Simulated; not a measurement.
# Pt2Sn2, r2SCAN: a self-consistent calculation at fixed positions

Program: an electronic-structure code (development build), plane waves with its own PAW datasets. The cell is a known structure type with other elements put in, at an estimated volume. It was generated, and needn't be a real material.

## Input

Lengths are in Å, energies in eV and positions fractional. Keys for the starting density, mixing and convergence are left out.

```yaml
crystal:
  lattice:
    - [2.013508, 3.487494, 0.0]
    - [-2.013508, 3.487494, 0.0]
    - [0.0, 0.0, 5.335553]
  atoms:
    - { symbol: Pt, position: [0.0, 0.0, 0.0] }
    - { symbol: Pt, position: [0.0, 0.0, 0.5] }
    - { symbol: Sn, position: [0.3333, 0.3334, 0.25] }
    - { symbol: Sn, position: [0.6666, 0.6667, 0.75] }
kpoints:
  mp_grid: { grid: [5, 5, 4], shift: [0.0, 0.0, 0.0] }
magnetization:
  spin_polarized: false
scf:
  occupations: { method: cold, width: 0.0326 }
  lower_state_search: "off"
hamiltonian:
  pseudopotentials: { kind: paw }
  xc: r2scan
basis:
  ecutwfc: 500
```

## Result

- Free energy: -37153.0324 eV per cell, -9288.2581 eV per atom (its zero depends on the PAW datasets)
- Energy extrapolated to zero smearing: -37153.0320 eV per cell
- Valence electrons: 64
- k-points at the start of the run: 27
- Spin: not polarised

Electrons near each atom are the smooth valence density's integral over a sphere (radii in Å: Pt 1.40, Sn 1.40). The spheres may overlap, only waves up to 11 Å⁻¹ are summed, and the values aren't ionic charges.

| Atom | Electrons |
|---|---|
| Pt 1 | 17.35 |
| Pt 2 | 17.35 |
| Sn 3 | 12.46 |
| Sn 4 | 12.46 |

Long-wave Fourier components of the smooth valence density, as its integral over the cell times exp(-iG·r), in electrons:

| h k l | d, Å | Re | Im |
|---|---|---|---|
| 0 1 0 | 3.487 | 15.5 | 0.00 |
| 1 0 0 | 3.487 | 15.5 | 0.00 |
| 1 1 0 | 3.487 | 15.5 | 0.00 |
| 0 1 1 | 2.919 | -13.7 | 0.00 |
| 0 1 -1 | 2.919 | 13.7 | 0.00 |
| 1 0 1 | 2.919 | -13.7 | 0.00 |
| 1 0 -1 | 2.919 | 13.7 | 0.00 |
| 1 1 1 | 2.919 | 13.7 | 0.00 |
| 1 1 -1 | 2.919 | -13.7 | 0.00 |
| 0 0 2 | 2.668 | 4.77 | 0.00 |
| 0 1 2 | 2.119 | 19.7 | 0.00 |
| 0 1 -2 | 2.119 | 19.7 | 0.00 |
| 1 0 2 | 2.119 | 19.7 | 0.00 |
| 1 0 -2 | 2.119 | 19.7 | 0.00 |

This state isn't known to be the ground state.
